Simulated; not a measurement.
# Ti4C2F2, PBE: a self-consistent calculation at fixed positions

Program: an electronic-structure code (development build), plane waves with its own PAW datasets. The cell is a known structure type with other elements put in, then strained and with its atoms displaced. It was generated, and needn't be a real material.

## Input

Lengths are in Å, energies in eV and positions fractional. Keys for the starting density, mixing and convergence are left out.

```yaml
crystal:
  lattice:
    - [1.524414, 2.610187, -0.042977]
    - [-1.513106, 2.603658, -0.002457]
    - [-0.141378, -0.091525, 10.469583]
  atoms:
    - { symbol: Ti, position: [0.325635, 0.349513, 0.10008] }
    - { symbol: Ti, position: [0.651612, 0.674861, 0.602257] }
    - { symbol: Ti, position: [0.345021, 0.326856, 0.401093] }
    - { symbol: Ti, position: [0.675515, 0.668271, 0.908529] }
    - { symbol: C, position: [0.994301, 0.018443, 0.001951] }
    - { symbol: C, position: [0.9892, 0.990566, 0.506902] }
    - { symbol: F, position: [0.695627, 0.654771, 0.247275] }
    - { symbol: F, position: [0.32883, 0.330038, 0.750945] }
kpoints:
  mp_grid: { grid: [7, 7, 2], shift: [0.0, 0.0, 0.0] }
magnetization:
  spin_polarized: false
scf:
  occupations: { method: fermi_dirac }
  lower_state_search: "off"
hamiltonian:
  pseudopotentials: { kind: paw }
  xc: pbe
basis:
  ecutwfc: 420
```

## Result

- Free energy: -12122.2936 eV per cell, -1515.2867 eV per atom (its zero depends on the PAW datasets)
- Energy extrapolated to zero smearing: -12122.2218 eV per cell
- Valence electrons: 70
- k-points at the start of the run: 50
- Spin: not polarised

Electrons near each atom are the smooth valence density's integral over a sphere (radii in Å: Ti 1.40, C 1.06, F 0.96). The spheres may overlap, only waves up to 11 Å⁻¹ are summed, and the values aren't ionic charges.

| Atom | Electrons |
|---|---|
| Ti 1 | 11.75 |
| Ti 2 | 11.72 |
| Ti 3 | 11.57 |
| Ti 4 | 11.79 |
| C 5 | 4.32 |
| C 6 | 4.25 |
| F 7 | 6.72 |
| F 8 | 6.72 |

Long-wave Fourier components of the smooth valence density, as its integral over the cell times exp(-iG·r), in electrons:

| h k l | d, Å | Re | Im |
|---|---|---|---|
| 0 0 1 | 10.466 | 0.56 | -0.19 |
| 0 0 2 | 5.233 | 7.74 | -1.06 |
| 0 0 3 | 3.489 | 1.08 | 0.38 |
| 1 0 0 | 2.628 | -13.2 | 0.47 |
| 0 1 0 | 2.619 | -14.0 | 0.05 |
| 0 0 4 | 2.616 | -6.14 | 1.27 |
| 1 1 0 | 2.607 | -14.1 | 0.63 |
| 1 0 -1 | 2.569 | 4.75 | 0.92 |
| 0 1 1 | 2.550 | -5.34 | 1.16 |
| 1 1 -1 | 2.540 | -5.26 | -0.42 |
| 0 1 -1 | 2.533 | 3.31 | -0.73 |
| 1 0 1 | 2.530 | -2.49 | -0.30 |
| 1 1 1 | 2.519 | 4.08 | -0.29 |
| 1 0 -2 | 2.380 | 3.68 | 0.13 |

This state isn't known to be the ground state.
